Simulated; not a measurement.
# Pd8F16, r2SCAN: a self-consistent calculation at fixed positions

Program: an electronic-structure code (development build), plane waves with its own PAW datasets. The cell is a crystal's, with a point defect. It was generated, and needn't be a real material.

## Input

Lengths are in Å, energies in eV and positions fractional. Keys for the starting density, mixing and convergence are left out.

```yaml
crystal:
  lattice:
    - [4.78918, 0.15546, -6.689765]
    - [0.026358, 5.079597, -0.094535]
    - [5.031221, -0.102744, 6.867001]
  atoms:
    - { symbol: Pd, position: [0.993737, 0.994103, 0.994468] }
    - { symbol: Pd, position: [0.508184, 0.982094, 0.498657] }
    - { symbol: F, position: [0.258077, 0.00942, 0.748919] }
    - { symbol: Pd, position: [0.740041, 0.004853, 0.253221] }
    - { symbol: Pd, position: [0.120362, 0.485539, 0.380013] }
    - { symbol: Pd, position: [0.629682, 0.486953, 0.869665] }
    - { symbol: Pd, position: [0.39168, 0.505564, 0.12423] }
    - { symbol: Pd, position: [0.875354, 0.490439, 0.614784] }
    - { symbol: F, position: [0.155659, 0.297953, 0.147826] }
    - { symbol: F, position: [0.656175, 0.308911, 0.644586] }
    - { symbol: F, position: [0.402205, 0.311019, 0.8988] }
    - { symbol: F, position: [0.901878, 0.300424, 0.419004] }
    - { symbol: F, position: [0.466781, 0.785072, 0.734571] }
    - { symbol: F, position: [0.235006, 0.815643, 0.977978] }
    - { symbol: F, position: [0.95681, 0.799178, 0.217937] }
    - { symbol: F, position: [0.731095, 0.802925, 0.466261] }
    - { symbol: F, position: [0.348016, 0.694965, 0.343793] }
    - { symbol: F, position: [0.106939, 0.691952, 0.60452] }
    - { symbol: F, position: [0.844701, 0.693629, 0.843586] }
    - { symbol: F, position: [0.606183, 0.701909, 0.11539] }
    - { symbol: F, position: [0.280631, 0.187614, 0.538413] }
    - { symbol: F, position: [0.033042, 0.206037, 0.79222] }
    - { symbol: Pd, position: [0.775096, 0.193295, 0.02739] }
    - { symbol: F, position: [0.552105, 0.190351, 0.275755] }
kpoints:
  mp_grid: { grid: [3, 4, 3], shift: [0.5, 0.0, 0.0] }
magnetization:
  spin_polarized: false
scf:
  occupations: { method: fermi_dirac }
  lower_state_search: "off"
hamiltonian:
  pseudopotentials: { kind: paw }
  xc: r2scan
basis:
  ecutwfc: 500
```

## Result

- Free energy: -68814.9847 eV per cell, -2867.2910 eV per atom (its zero depends on the PAW datasets)
- Energy extrapolated to zero smearing: -68814.6930 eV per cell
- Valence electrons: 256
- k-points at the start of the run: 19
- Spin: not polarised

Electrons near each atom are the smooth valence density's integral over a sphere (radii in Å: Pd 1.40, F 0.96). The spheres may overlap, only waves up to 11 Å⁻¹ are summed, and the values aren't ionic charges.

| Atom | Electrons |
|---|---|
| Pd 1 | 17.34 |
| Pd 2 | 16.87 |
| F 3 | 6.42 |
| Pd 4 | 17.67 |
| Pd 5 | 16.83 |
| Pd 6 | 17.44 |
| Pd 7 | 16.91 |
| Pd 8 | 17.03 |
| F 9 | 6.64 |
| F 10 | 6.67 |
| F 11 | 6.59 |
| F 12 | 6.71 |
| F 13 | 6.60 |
| F 14 | 6.62 |
| F 15 | 6.67 |
| F 16 | 6.72 |
| F 17 | 6.65 |
| F 18 | 6.57 |
| F 19 | 6.68 |
| F 20 | 6.70 |
| F 21 | 6.58 |
| F 22 | 6.60 |
| Pd 23 | 18.06 |
| F 24 | 6.77 |

Long-wave Fourier components of the smooth valence density, as the integral over the cell of the density times exp(-iG·r), in electrons:

| h k l | d, Å | Re | Im |
|---|---|---|---|
| 0 0 1 | 8.088 | 8.76 | -10.7 |
| 1 0 0 | 7.814 | -0.67 | 24.1 |
| 1 0 -1 | 6.771 | 3.22 | 6.09 |
| 0 1 0 | 5.077 | -5.81 | -9.52 |
| 1 0 1 | 4.908 | -2.71 | 9.10 |
| 0 1 -1 | 4.325 | 3.94 | 2.58 |
| 1 1 0 | 4.319 | 8.41 | 5.91 |
| 0 1 1 | 4.275 | 5.69 | -17.3 |
| 1 -1 0 | 4.198 | -8.52 | 14.6 |
| 1 0 -2 | 4.159 | 5.32 | -1.16 |
| 1 1 -1 | 4.138 | 17.4 | 2.94 |
| 2 0 -1 | 4.046 | -2.76 | -2.18 |
| 0 0 2 | 4.044 | 16.2 | -1.62 |
| 1 -1 -1 | 3.990 | 0.70 | -0.78 |

This state isn't known to be the ground state.
